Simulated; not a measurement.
# MoB2, HSE06 with spin-orbit coupling: a self-consistent calculation at fixed positions

Program: an electronic-structure code (development build), plane waves with its own PAW datasets. The cell is strained, with displaced atoms. It was generated, and needn't be a real material.

## Input

Lengths are in Å, energies in eV and positions fractional. Keys for the starting density, mixing and convergence are left out.

```yaml
crystal:
  lattice:
    - [1.507634, 2.604458, -0.004922]
    - [-1.507357, 2.604298, 0.00045]
    - [-0.005401, -0.002595, 3.045224]
  atoms:
    - { symbol: Mo, position: [0.996582, 0.950953, 0.003886] }
    - { symbol: B, position: [0.399081, 0.314837, 0.506935] }
    - { symbol: B, position: [0.701538, 0.617419, 0.53015] }
kpoints:
  mp_grid: { grid: [4, 4, 4], shift: [0, 0, 0] }
magnetization:
  noncollinear: true
  spin_orbit: true
scf:
  occupations: { method: fermi_dirac, width: 0.0191 }
hamiltonian:
  pseudopotentials: { kind: paw_fr }
  xc: hse06
basis:
  ecutwfc: 420
```

## Result

The hybrid ran on the mesh above. Its free energy and density were then corrected to a 7×7×6 mesh, by adding the change that a PBE run showed between the two meshes.

- Free energy: -5269.2210 eV per cell, -1756.4070 eV per atom (its zero depends on the PAW datasets)
- Valence electrons: 20
- k-points at the start of the run: 36
- Spin: spinor wavefunctions, with every site's spin moment under 0.01 μB

Electrons near each atom are the smooth valence density's integral over a sphere (radii in Å: Mo 1.40, B 1.15). The spheres may overlap, only waves up to 11 Å⁻¹ are summed, and the values aren't ionic charges.

| Atom | Electrons |
|---|---|
| Mo 1 | 13.44 |
| B 2 | 3.80 |
| B 3 | 3.78 |

Long-wave Fourier components of the smooth valence density, as the integral over the cell of the density times exp(-iG·r), in electrons:

| h k l | d, Å | Re | Im |
|---|---|---|---|
| 0 0 1 | 3.045 | 4.99 | 0.16 |
| 1 0 0 | 2.610 | 5.29 | 0.61 |
| 0 1 0 | 2.609 | 4.94 | 1.72 |
| 1 1 0 | 2.604 | 5.48 | 2.24 |
| 1 0 -1 | 1.985 | 4.97 | 0.04 |
| 0 1 1 | 1.984 | 4.67 | 1.25 |
| 1 1 -1 | 1.981 | 4.17 | 1.46 |
| 0 1 -1 | 1.979 | 4.69 | 1.61 |
| 1 0 1 | 1.978 | 4.75 | -0.26 |
| 1 1 1 | 1.978 | 4.37 | 1.17 |
| 0 0 2 | 1.523 | 2.41 | -0.17 |
| 1 -1 0 | 1.508 | 2.24 | -0.72 |
| 2 1 0 | 1.505 | 2.08 | 0.66 |
| 1 2 0 | 1.504 | 1.81 | 1.26 |

This state isn't known to be the ground state.
